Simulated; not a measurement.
# F6CdTi, r2SCAN: a self-consistent calculation at fixed positions

Program: an electronic-structure code (development build), plane waves with its own PAW datasets. The cell matches entry 1527894 of the Crystallography Open Database, at 0.993 times its volume per atom.

## Input

Lengths are in Å, energies in eV and positions fractional. Keys for the starting density, mixing and convergence are left out.

```yaml
crystal:
  lattice:
    - [2.67408112, 1.54388273, 4.71955362]
    - [-2.67408112, 1.54388273, 4.71955362]
    - [0.0, -3.08776546, 4.71955362]
  atoms:
    - { symbol: F, position: [0.385, 0.785, 0.04] }
    - { symbol: F, position: [0.04, 0.385, 0.785] }
    - { symbol: F, position: [0.785, 0.04, 0.385] }
    - { symbol: F, position: [0.615, 0.215, 0.96] }
    - { symbol: F, position: [0.96, 0.615, 0.215] }
    - { symbol: F, position: [0.215, 0.96, 0.615] }
    - { symbol: Cd, position: [0.0, 0.0, 0.0] }
    - { symbol: Ti, position: [0.5, 0.5, 0.5] }
kpoints:
  mp_grid: { grid: [4, 4, 4], shift: [0.0, 0.0, 0.0] }
magnetization:
  spin_polarized: true
scf:
  occupations: { method: tetrahedron }
hamiltonian:
  pseudopotentials: { kind: paw }
  xc: r2scan
basis:
  ecutwfc: 500
```

## Result

- Free energy: -15627.7465 eV per cell, -1953.4683 eV per atom (its zero depends on the PAW datasets)
- Valence electrons: 74
- k-points at the start of the run: 36 (the crystal's symmetry wasn't imposed)
- Spin: collinear
- Total spin moment of the cell: about 0.0 μB

Electrons near each atom are the smooth valence density's integral over a sphere (radii in Å: F 0.96, Cd 1.40, Ti 1.40). The spheres may overlap, only waves up to 11 Å⁻¹ are summed, and the values aren't ionic charges. The spin moments are the program's own, from other spheres that don't overlap.

| Atom | Electrons | Spin moment, μB |
|---|---|---|
| F 1 | 6.73 | -0.15 |
| F 2 | 6.73 | -0.14 |
| F 3 | 6.73 | -0.14 |
| F 4 | 6.73 | -0.15 |
| F 5 | 6.73 | -0.14 |
| F 6 | 6.73 | -0.14 |
| Cd 7 | 20.28 | -0.40 |
| Ti 8 | 9.97 | 1.07 |

Long-wave Fourier components of the smooth valence density, as its integral over the cell times exp(-iG·r), in electrons:

| h k l | d, Å | Re | Im |
|---|---|---|---|
| 1 1 1 | 4.720 | 17.0 | 0.00 |
| 0 0 1 | 4.402 | 12.8 | 0.00 |
| 0 1 0 | 4.402 | 12.8 | 0.00 |
| 1 0 0 | 4.402 | 12.8 | 0.00 |
| 1 1 0 | 3.876 | 24.0 | 0.00 |
| 0 1 1 | 3.876 | 23.9 | 0.00 |
| 1 0 1 | 3.876 | 23.9 | 0.00 |
| 1 1 2 | 2.812 | 21.3 | 0.00 |
| 1 2 1 | 2.812 | 21.4 | 0.00 |
| 2 1 1 | 2.812 | 21.3 | 0.00 |
| 0 1 -1 | 2.674 | 4.44 | 0.00 |
| 1 0 -1 | 2.674 | 4.42 | 0.00 |
| 1 -1 0 | 2.674 | 4.43 | 0.00 |
| 2 2 1 | 2.416 | 1.33 | 0.00 |

This state isn't known to be the ground state.
